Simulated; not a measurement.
# Rh3Sc, a composed functional: a self-consistent calculation at fixed positions

Program: an electronic-structure code (development build), plane waves with its own PAW datasets. The cell is strained, with displaced atoms. It was generated, and needn't be a real material.

## Input

Lengths are in Å, energies in eV and positions fractional. Keys for the starting density, mixing and convergence are left out.

```yaml
crystal:
  lattice:
    - [3.812041, -0.059568, 0.056351]
    - [-0.059568, 3.835184, -0.018119]
    - [0.056351, -0.018119, 3.870348]
  atoms:
    - { symbol: Rh, position: [0.019013, 0.456805, 0.514124], spin: 1.0 }
    - { symbol: Rh, position: [0.459151, 0.956861, 0.529901], spin: 1.0 }
    - { symbol: Rh, position: [0.419887, 0.500073, 0.024202], spin: 1.0 }
    - { symbol: Sc, position: [0.041064, 0.983221, 0.998915] }
kpoints:
  mp_grid: { grid: [3, 3, 3], shift: [0, 0, 0] }
magnetization:
  spin_polarized: true
scf:
  occupations: { method: fermi_dirac, width: 0.0317 }
hamiltonian:
  pseudopotentials: { kind: paw }
  xc:
    exchange: hjs_pbesol
    correlation: pbesol
    exx: { coeff: 0.164, omega: 0.217 }
basis:
  ecutwfc: 420
```

## Result

The hybrid ran on the mesh above. Its free energy and density were then corrected to a 5×5×5 mesh, by adding the change that a PBEsol run showed between the two meshes.

- Free energy: -21171.7830 eV per cell, -5292.9458 eV per atom (its zero depends on the PAW datasets)
- Valence electrons: 62
- k-points at the start of the run: 14
- Spin: collinear
- Total spin moment of the cell: about 0.3 μB

Electrons near each atom are the smooth valence density's integral over a sphere (radii in Å: Rh 1.40, Sc 1.40). The spheres may overlap, only waves up to 11 Å⁻¹ are summed, and the values aren't ionic charges. The spin moments are the program's own, from other spheres that don't overlap.

| Atom | Electrons | Spin moment, μB |
|---|---|---|
| Rh 1 | 16.65 | 0.17 |
| Rh 2 | 16.63 | 0.09 |
| Rh 3 | 16.72 | 0.11 |
| Sc 4 | 10.29 | -0.01 |

Long-wave Fourier components of the smooth valence density, as the integral over the cell of the density times exp(-iG·r), in electrons:

| h k l | d, Å | Re | Im |
|---|---|---|---|
| 0 0 1 | 3.869 | -4.98 | 1.66 |
| 0 1 0 | 3.834 | -5.09 | 0.80 |
| 1 0 0 | 3.809 | -3.40 | -12.8 |
| 1 0 1 | 2.755 | -3.43 | -2.18 |
| 1 -1 0 | 2.745 | -4.90 | 6.59 |
| 0 1 -1 | 2.735 | -3.58 | -1.83 |
| 0 1 1 | 2.711 | -4.08 | 3.11 |
| 1 0 -1 | 2.676 | -3.08 | -2.97 |
| 1 1 0 | 2.661 | -3.75 | -2.56 |
| 1 -1 1 | 2.268 | 26.7 | -4.18 |
| 1 -1 -1 | 2.211 | 25.3 | 2.08 |
| 1 1 1 | 2.208 | 26.6 | 5.02 |
| 1 1 -1 | 2.178 | 23.4 | 10.6 |
| 0 0 2 | 1.935 | 22.0 | -5.29 |

This state isn't known to be the ground state. The atoms' spin moments are those before the correction to the finer mesh.
